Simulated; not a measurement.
# KScO2, PBE: a self-consistent calculation at fixed positions

Program: an electronic-structure code (development build), plane waves with its own PAW datasets. The cell is a known structure type with other elements put in, then strained and with its atoms displaced. It was generated, and needn't be a real material.

## Input

Lengths are in Å, energies in eV and positions fractional. Keys for the starting density, mixing and convergence are left out.

```yaml
crystal:
  lattice:
    - [3.449535, 0.040926, -0.059658]
    - [-1.689325, 3.004914, 0.002838]
    - [-1.813512, 0.935463, 5.724094]
  atoms:
    - { symbol: K, position: [0.003138, 0.009507, 0.0103] }
    - { symbol: Sc, position: [0.495267, 0.482638, 0.496505] }
    - { symbol: O, position: [0.284708, 0.782744, 0.740178] }
    - { symbol: O, position: [0.691888, 0.186847, 0.256348] }
kpoints:
  mp_grid: { grid: [6, 6, 3], shift: [0.0, 0.5, 0.0] }
magnetization:
  spin_polarized: false
scf:
  occupations: { method: cold, width: 0.0125 }
  lower_state_search: "off"
hamiltonian:
  pseudopotentials: { kind: paw }
  xc: pbe
basis:
  ecutwfc: 420
```

## Result

- Free energy: -4812.1635 eV per cell, -1203.0409 eV per atom (its zero depends on the PAW datasets)
- Energy extrapolated to zero smearing: -4812.1635 eV per cell
- Valence electrons: 32
- k-points at the start of the run: 54
- Spin: not polarised

Electrons near each atom are the smooth valence density's integral over a sphere (radii in Å: K 1.40, Sc 1.40, O 0.95). The spheres may overlap, only waves up to 11 Å⁻¹ are summed, and the values aren't ionic charges.

| Atom | Electrons |
|---|---|
| K 1 | 8.11 |
| Sc 2 | 9.28 |
| O 3 | 5.56 |
| O 4 | 5.59 |

Long-wave Fourier components of the smooth valence density, as the integral over the cell of the density times exp(-iG·r), in electrons:

| h k l | d, Å | Re | Im |
|---|---|---|---|
| 0 0 1 | 5.700 | -2.10 | -0.67 |
| 0 1 0 | 2.987 | 1.65 | -0.72 |
| 1 0 0 | 2.959 | -3.70 | -0.46 |
| 1 -1 -1 | 2.933 | -0.71 | 1.12 |
| 1 0 -1 | 2.888 | 2.62 | -0.26 |
| 0 0 2 | 2.850 | 2.10 | -0.55 |
| 0 1 1 | 2.836 | 2.25 | -0.72 |
| 1 -1 0 | 2.784 | 1.97 | -0.09 |
| 0 1 -1 | 2.490 | 16.7 | 1.10 |
| 1 -1 -2 | 2.461 | 16.9 | -0.29 |
| 1 0 1 | 2.425 | 16.6 | 0.57 |
| 1 0 -2 | 2.311 | 1.64 | 0.62 |
| 0 1 2 | 2.246 | -2.47 | -1.54 |
| 1 -1 1 | 2.217 | -0.67 | 0.19 |

This state isn't known to be the ground state.
